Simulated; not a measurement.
# SH, r2SCAN: a self-consistent calculation at fixed positions

Program: an electronic-structure code (development build), plane waves with its own PAW datasets. The system is an isolated atom, molecule or cluster in a periodic box.

## Input

Lengths are in Å, energies in eV and positions fractional. Keys for the starting density, mixing and convergence are left out.

```yaml
crystal:
  lattice:
    - [10.465358, 0.0, 0.0]
    - [0.0, 9.975987, 0.0]
    - [0.0, 0.0, 9.234308]
  atoms:
    - { symbol: S, position: [0.728634, 0.091625, 0.264506] }
    - { symbol: H, position: [0.793526, 0.207464, 0.201465] }
kpoints:
  mp_grid: { grid: [1, 1, 1], shift: [0.0, 0.0, 0.0] }
magnetization:
  spin_polarized: false
scf:
  occupations: { method: fermi_dirac }
  lower_state_search: "off"
hamiltonian:
  pseudopotentials: { kind: paw }
  xc: r2scan
basis:
  ecutwfc: 500
```

## Result

- Free energy: -919.7459 eV per cell, -459.8730 eV per atom (its zero depends on the PAW datasets)
- Energy extrapolated to zero smearing: -919.6335 eV per cell
- Valence electrons: 7
- k-points at the start of the run: 1
- Spin: not polarised

Electrons near each atom are the smooth valence density's integral over a sphere (radii in Å: S 1.32, H 0.66). The spheres may overlap, only waves up to 11 Å⁻¹ are summed, and the values aren't ionic charges.

| Atom | Electrons |
|---|---|
| S 1 | 5.05 |
| H 2 | 0.65 |

Long-wave Fourier components of the smooth valence density, as its integral over the cell times exp(-iG·r), in electrons:

| h k l | d, Å | Re | Im |
|---|---|---|---|
| 1 0 0 | 10.465 | -0.53 | 6.44 |
| 0 1 0 | 9.976 | 4.96 | -3.90 |
| 0 0 1 | 9.234 | -0.25 | -6.33 |
| 1 1 0 | 7.221 | 3.09 | 4.76 |
| 1 -1 0 | 7.221 | -4.10 | 4.37 |
| 1 0 1 | 6.924 | 5.94 | 0.25 |
| 1 0 -1 | 6.924 | -5.72 | -0.70 |
| 0 1 1 | 6.777 | -3.83 | -4.44 |
| 0 1 -1 | 6.777 | 3.23 | 4.53 |
| 1 1 1 | 5.688 | 4.32 | -3.16 |
| 1 1 -1 | 5.688 | -4.29 | 2.44 |
| 1 -1 1 | 5.688 | 4.05 | 3.52 |
| 1 -1 -1 | 5.688 | -3.87 | -3.90 |
| 2 0 0 | 5.233 | -5.04 | -0.80 |

This state isn't known to be the ground state.
